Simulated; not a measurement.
# F6CdTi, r2SCAN: a self-consistent calculation at fixed positions

Program: an electronic-structure code (development build), plane waves with its own PAW datasets. The cell is strained, with displaced atoms. It was generated, and needn't be a real material.

## Input

Lengths are in Å, energies in eV and positions fractional. Keys for the starting density, mixing and convergence are left out.

```yaml
crystal:
  lattice:
    - [5.47274, -0.01754, 0.06687]
    - [-2.75156, 4.757406, -0.031309]
    - [-2.682423, 1.593815, 4.56125]
  atoms:
    - { symbol: F, position: [0.451815, 0.987219, 0.208711] }
    - { symbol: F, position: [0.00187, 0.218653, 0.180167] }
    - { symbol: F, position: [0.746457, 0.626884, 0.190721] }
    - { symbol: F, position: [0.613918, 0.049873, 0.786866] }
    - { symbol: F, position: [0.961811, 0.809003, 0.826242] }
    - { symbol: F, position: [0.217738, 0.36794, 0.8129] }
    - { symbol: Cd, position: [0.022405, 0.024111, 0.018646] }
    - { symbol: Ti, position: [0.514442, 0.501521, 0.487449] }
kpoints:
  mp_grid: { grid: [4, 4, 4], shift: [0.0, 0.5, 0.5] }
magnetization:
  spin_polarized: true
scf:
  occupations: { method: methfessel_paxton, width: 0.0167 }
hamiltonian:
  pseudopotentials: { kind: paw }
  xc: r2scan
basis:
  ecutwfc: 500
```

## Result

- Free energy: -15625.9304 eV per cell, -1953.2413 eV per atom (its zero depends on the PAW datasets)
- Energy extrapolated to zero smearing: -15625.9304 eV per cell
- Valence electrons: 74
- k-points at the start of the run: 32
- Spin: collinear
- Total spin moment of the cell: about 0.0 μB

Electrons near each atom are the smooth valence density's integral over a sphere (radii in Å: F 0.96, Cd 1.40, Ti 1.40). The spheres may overlap, only waves up to 11 Å⁻¹ are summed, and the values aren't ionic charges. The spin moments are the program's own, from other spheres that don't overlap.

| Atom | Electrons | Spin moment, μB |
|---|---|---|
| F 1 | 6.66 | -0.06 |
| F 2 | 6.80 | -0.17 |
| F 3 | 6.71 | -0.09 |
| F 4 | 6.70 | -0.06 |
| F 5 | 6.80 | -0.15 |
| F 6 | 6.83 | -0.15 |
| Cd 7 | 20.70 | -0.35 |
| Ti 8 | 9.96 | 0.87 |

Long-wave Fourier components of the smooth valence density, as the integral over the cell of the density times exp(-iG·r), in electrons:

| h k l | d, Å | Re | Im |
|---|---|---|---|
| 0 0 1 | 4.593 | 20.9 | -2.73 |
| 1 0 0 | 4.503 | 9.95 | 2.40 |
| 0 1 0 | 4.488 | 14.5 | -4.24 |
| 1 -1 -1 | 4.465 | 12.1 | 2.84 |
| 1 -1 0 | 3.952 | 24.7 | 2.30 |
| 0 1 1 | 3.912 | 24.3 | -3.01 |
| 1 0 -1 | 3.858 | 22.2 | -2.97 |
| 1 0 1 | 2.814 | 25.5 | -0.66 |
| 0 1 -1 | 2.787 | 20.4 | -2.05 |
| 1 -1 -2 | 2.762 | 19.5 | -2.11 |
| 1 -2 -1 | 2.748 | 3.95 | -0.83 |
| 2 -1 -1 | 2.736 | 5.60 | -2.51 |
| 1 1 0 | 2.732 | 4.60 | -2.80 |
| 1 -1 1 | 2.406 | 5.26 | 0.47 |

This state isn't known to be the ground state.
